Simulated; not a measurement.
# Ge4V10Si2, PBE: a self-consistent calculation at fixed positions

Program: an electronic-structure code (development build), plane waves with its own PAW datasets. The cell is a known structure type with other elements put in, then strained and with its atoms displaced. It was generated, and needn't be a real material.

## Input

Lengths are in Å, energies in eV and positions fractional. Keys for the starting density, mixing and convergence are left out.

```yaml
crystal:
  lattice:
    - [-0.02794, 6.138668, -0.052942]
    - [6.166602, -0.02794, -0.042012]
    - [3.108342, 3.104525, -5.718626]
  atoms:
    - { symbol: Ge, position: [0.872572, 0.380278, 0.021815] }
    - { symbol: Ge, position: [0.361036, 0.12347, 0.983941] }
    - { symbol: Ge, position: [0.111735, 0.617595, 0.004097] }
    - { symbol: Ge, position: [0.622712, 0.880579, 0.007446] }
    - { symbol: V, position: [0.019965, 0.986245, 0.003807] }
    - { symbol: V, position: [0.519953, 0.538646, 0.982211] }
    - { symbol: V, position: [0.799245, 0.329397, 0.702336] }
    - { symbol: V, position: [0.312405, 0.476437, 0.720435] }
    - { symbol: V, position: [0.481588, 0.001143, 0.708359] }
    - { symbol: V, position: [0.991593, 0.781528, 0.719577] }
    - { symbol: V, position: [0.70123, 0.519221, 0.288631] }
    - { symbol: V, position: [0.213836, 0.672549, 0.289244] }
    - { symbol: V, position: [0.002963, 0.179194, 0.326306] }
    - { symbol: V, position: [0.506514, 0.021949, 0.274736] }
    - { symbol: Si, position: [0.263785, 0.284923, 0.489501] }
    - { symbol: Si, position: [0.72871, 0.746591, 0.487539] }
kpoints:
  mp_grid: { grid: [4, 4, 3], shift: [0.0, 0.0, 0.5] }
magnetization:
  spin_polarized: false
scf:
  occupations: { method: fermi_dirac }
  lower_state_search: "off"
hamiltonian:
  pseudopotentials: { kind: paw }
  xc: pbe
basis:
  ecutwfc: 420
```

## Result

- Free energy: -47575.2715 eV per cell, -2973.4545 eV per atom (its zero depends on the PAW datasets)
- Energy extrapolated to zero smearing: -47575.1030 eV per cell
- Valence electrons: 194
- k-points at the start of the run: 26
- Spin: not polarised

Electrons near each atom are the smooth valence density's integral over a sphere (radii in Å: Ge 1.40, V 1.40, Si 1.40). The spheres may overlap, only waves up to 11 Å⁻¹ are summed, and the values aren't ionic charges.

| Atom | Electrons |
|---|---|
| Ge 1 | 14.32 |
| Ge 2 | 14.22 |
| Ge 3 | 14.41 |
| Ge 4 | 14.11 |
| V 5 | 12.75 |
| V 6 | 12.63 |
| V 7 | 12.34 |
| V 8 | 12.58 |
| V 9 | 12.47 |
| V 10 | 12.44 |
| V 11 | 12.67 |
| V 12 | 12.58 |
| V 13 | 12.28 |
| V 14 | 12.41 |
| Si 15 | 3.75 |
| Si 16 | 3.70 |

Long-wave Fourier components of the smooth valence density, as its integral over the cell times exp(-iG·r), in electrons:

| h k l | d, Å | Re | Im |
|---|---|---|---|
| 0 0 1 | 5.670 | 43.3 | 0.04 |
| 0 1 1 | 5.449 | 1.94 | 4.77 |
| 1 0 1 | 5.438 | 2.09 | -2.90 |
| 0 1 0 | 5.386 | -4.18 | 2.42 |
| 1 0 0 | 5.359 | -1.05 | -0.37 |
| 1 -1 0 | 4.370 | -21.8 | -4.31 |
| 1 1 1 | 4.330 | -25.6 | -3.54 |
| 1 1 2 | 3.478 | -0.58 | -4.27 |
| 1 -1 1 | 3.466 | 4.75 | -1.12 |
| 1 -1 -1 | 3.457 | -6.61 | -5.49 |
| 1 1 0 | 3.405 | -3.37 | -3.69 |
| 1 0 2 | 3.244 | 10.3 | 0.57 |
| 0 1 2 | 3.243 | 4.40 | 1.48 |
| 0 1 -1 | 3.203 | 0.03 | 6.71 |

This state isn't known to be the ground state.
